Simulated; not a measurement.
# NiF, r2SCAN: a self-consistent calculation at fixed positions

Program: an electronic-structure code (development build), plane waves with its own PAW datasets. The cell is a known structure type with other elements put in, then strained and with its atoms displaced. It was generated, and needn't be a real material.

## Input

Lengths are in Å, energies in eV and positions fractional. Keys for the starting density, mixing and convergence are left out.

```yaml
crystal:
  lattice:
    - [0.004116, 2.182222, 2.182409]
    - [2.176511, -0.009903, 2.196428]
    - [2.167125, 2.186854, -0.000517]
  atoms:
    - { symbol: Ni, position: [0.980742, 0.032146, 0.930235] }
    - { symbol: F, position: [0.563855, 0.445282, 0.460401] }
kpoints:
  mp_grid: { grid: [7, 7, 7], shift: [0.0, 0.5, 0.0] }
magnetization:
  spin_polarized: false
scf:
  occupations: { method: methfessel_paxton, width: 0.012 }
  lower_state_search: "off"
hamiltonian:
  pseudopotentials: { kind: paw }
  xc: r2scan
basis:
  ecutwfc: 500
```

## Result

- Free energy: -6652.8875 eV per cell, -3326.4438 eV per atom (its zero depends on the PAW datasets)
- Energy extrapolated to zero smearing: -6652.8875 eV per cell
- Valence electrons: 25
- k-points at the start of the run: 172
- Spin: not polarised

Electrons near each atom are the smooth valence density's integral over a sphere (radii in Å: Ni 1.38, F 0.96). The spheres may overlap, only waves up to 11 Å⁻¹ are summed, and the values aren't ionic charges.

| Atom | Electrons |
|---|---|
| Ni 1 | 17.47 |
| F 2 | 6.75 |

Long-wave Fourier components of the smooth valence density, as its integral over the cell times exp(-iG·r), in electrons:

| h k l | d, Å | Re | Im |
|---|---|---|---|
| 0 1 0 | 2.533 | 7.65 | -4.15 |
| 0 0 1 | 2.519 | 6.57 | 4.10 |
| 1 1 1 | 2.518 | 6.90 | 3.44 |
| 1 0 0 | 2.512 | 7.87 | 3.40 |
| 1 1 0 | 2.190 | 15.7 | -1.17 |
| 1 0 1 | 2.189 | 14.0 | 5.41 |
| 0 1 1 | 2.170 | 14.6 | 5.05 |
| 0 1 -1 | 1.553 | 9.49 | -4.71 |
| 1 2 1 | 1.546 | 10.6 | 2.70 |
| 2 1 1 | 1.543 | 10.1 | 3.23 |
| 1 -1 0 | 1.543 | 9.88 | 0.74 |
| 1 1 2 | 1.539 | 8.30 | 7.09 |
| 1 0 -1 | 1.536 | 10.0 | -4.24 |
| 1 2 0 | 1.324 | 4.44 | -2.45 |

This state isn't known to be the ground state.
